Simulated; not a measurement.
# ClNi2B2Dy, PBEsol: a self-consistent calculation at fixed positions

Program: an electronic-structure code (development build), plane waves with its own PAW datasets. The cell is a known structure type with other elements put in, at an estimated volume. It was generated, and needn't be a real material.

## Input

Lengths are in Å, energies in eV and positions fractional. Keys for the starting density, mixing and convergence are left out.

```yaml
crystal:
  lattice:
    - [0.0, 4.05340533, 0.0]
    - [4.05340533, 0.0, 0.0]
    - [2.02670266, 2.02670266, -5.36656933]
  atoms:
    - { symbol: Cl, position: [0.0, 0.0, 0.0] }
    - { symbol: Ni, position: [0.75, 0.25, 0.5] }
    - { symbol: Ni, position: [0.25, 0.75, 0.5] }
    - { symbol: B, position: [0.14772, 0.14772, 0.70456] }
    - { symbol: B, position: [0.85228, 0.85228, 0.29544] }
    - { symbol: Dy, position: [0.5, 0.5, 0.0] }
kpoints:
  mp_grid: { grid: [5, 5, 4], shift: [0.0, 0.0, 0.5] }
magnetization:
  spin_polarized: false
scf:
  occupations: { method: fermi_dirac, width: 0.0139 }
  lower_state_search: "off"
hamiltonian:
  pseudopotentials: { kind: paw }
  xc: pbesol
basis:
  ecutwfc: 420
```

## Result

- Free energy: -23465.2616 eV per cell, -3910.8769 eV per atom (its zero depends on the PAW datasets)
- Energy extrapolated to zero smearing: -23465.2394 eV per cell
- Valence electrons: 69
- k-points at the start of the run: 30
- Spin: not polarised

Electrons near each atom are the smooth valence density's integral over a sphere (radii in Å: Cl 1.28, Ni 1.38, B 1.15, Dy 1.40). The spheres may overlap, only waves up to 11 Å⁻¹ are summed, and the values aren't ionic charges.

| Atom | Electrons |
|---|---|
| Cl 1 | 7.07 |
| Ni 2 | 17.45 |
| Ni 3 | 17.45 |
| B 4 | 3.28 |
| B 5 | 3.28 |
| Dy 6 | 17.85 |

Long-wave Fourier components of the smooth valence density, as its integral over the cell times exp(-iG·r), in electrons:

| h k l | d, Å | Re | Im |
|---|---|---|---|
| 0 0 1 | 5.367 | -11.9 | 0.00 |
| 0 1 1 | 3.792 | -8.09 | 0.00 |
| 1 0 1 | 3.792 | -8.09 | 0.00 |
| 0 1 0 | 3.792 | -8.09 | 0.00 |
| 1 0 0 | 3.792 | -8.09 | 0.00 |
| 1 1 1 | 2.866 | -8.60 | 0.00 |
| 1 -1 0 | 2.866 | -8.60 | 0.00 |
| 0 0 2 | 2.683 | 38.1 | 0.00 |
| 0 1 2 | 2.682 | -10.9 | 0.00 |
| 1 0 2 | 2.682 | -10.9 | 0.00 |
| 0 1 -1 | 2.682 | -10.9 | 0.00 |
| 1 0 -1 | 2.682 | -10.9 | 0.00 |
| 1 1 2 | 2.528 | 37.9 | 0.00 |
| 1 -1 1 | 2.528 | 37.9 | 0.00 |

This state isn't known to be the ground state.
